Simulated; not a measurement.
# Mn2P2Li2, r2SCAN: a self-consistent calculation at fixed positions

Program: an electronic-structure code (development build), plane waves with its own PAW datasets. The cell matches entry 1534138 of the Crystallography Open Database, at 0.970 times its volume per atom.

## Input

Lengths are in Å, energies in eV and positions fractional. Keys for the starting density, mixing and convergence are left out.

```yaml
crystal:
  lattice:
    - [4.091413, 0.0, 0.0]
    - [0.0, 4.091413, 0.0]
    - [0.0, 0.0, 5.89706]
  atoms:
    - { symbol: Mn, position: [0.0, 0.0, 0.0] }
    - { symbol: Mn, position: [0.5, 0.5, 0.0] }
    - { symbol: P, position: [0.0, 0.5, 0.7638] }
    - { symbol: P, position: [0.5, 0.0, 0.2362] }
    - { symbol: Li, position: [0.0, 0.0, 0.5] }
    - { symbol: Li, position: [0.5, 0.5, 0.5] }
kpoints:
  mp_grid: { grid: [5, 5, 3], shift: [0.0, 0.0, 0.5] }
magnetization:
  spin_polarized: false
scf:
  occupations: { method: fermi_dirac }
  lower_state_search: "off"
hamiltonian:
  pseudopotentials: { kind: paw }
  xc: r2scan
basis:
  ecutwfc: 500
```

## Result

- Free energy: -9737.1824 eV per cell, -1622.8637 eV per atom (its zero depends on the PAW datasets)
- Energy extrapolated to zero smearing: -9737.0726 eV per cell
- Valence electrons: 46
- k-points at the start of the run: 12
- Spin: not polarised

Electrons near each atom are the smooth valence density's integral over a sphere (radii in Å: Mn 1.40, P 1.39, Li 1.40). The spheres may overlap, only waves up to 11 Å⁻¹ are summed, and the values aren't ionic charges.

| Atom | Electrons |
|---|---|
| Mn 1 | 14.38 |
| Mn 2 | 14.38 |
| P 3 | 4.63 |
| P 4 | 4.63 |
| Li 5 | 2.77 |
| Li 6 | 2.77 |

Long-wave Fourier components of the smooth valence density, as its integral over the cell times exp(-iG·r), in electrons:

| h k l | d, Å | Re | Im |
|---|---|---|---|
| 0 0 1 | 5.897 | 22.6 | 0.00 |
| 0 1 1 | 3.362 | 0.00 | -4.44 |
| 0 1 -1 | 3.362 | 0.00 | 4.44 |
| 1 0 1 | 3.362 | 0.00 | 4.44 |
| 1 0 -1 | 3.362 | 0.00 | -4.44 |
| 0 0 2 | 2.949 | 20.7 | 0.00 |
| 1 1 0 | 2.893 | 20.6 | 0.00 |
| 1 -1 0 | 2.893 | 20.6 | 0.00 |
| 1 1 1 | 2.597 | 15.2 | 0.00 |
| 1 1 -1 | 2.597 | 15.2 | 0.00 |
| 1 -1 1 | 2.597 | 15.2 | 0.00 |
| 1 -1 -1 | 2.597 | 15.2 | 0.00 |
| 0 1 2 | 2.392 | 0.00 | -0.30 |
| 0 1 -2 | 2.392 | 0.00 | 0.30 |

This state isn't known to be the ground state.
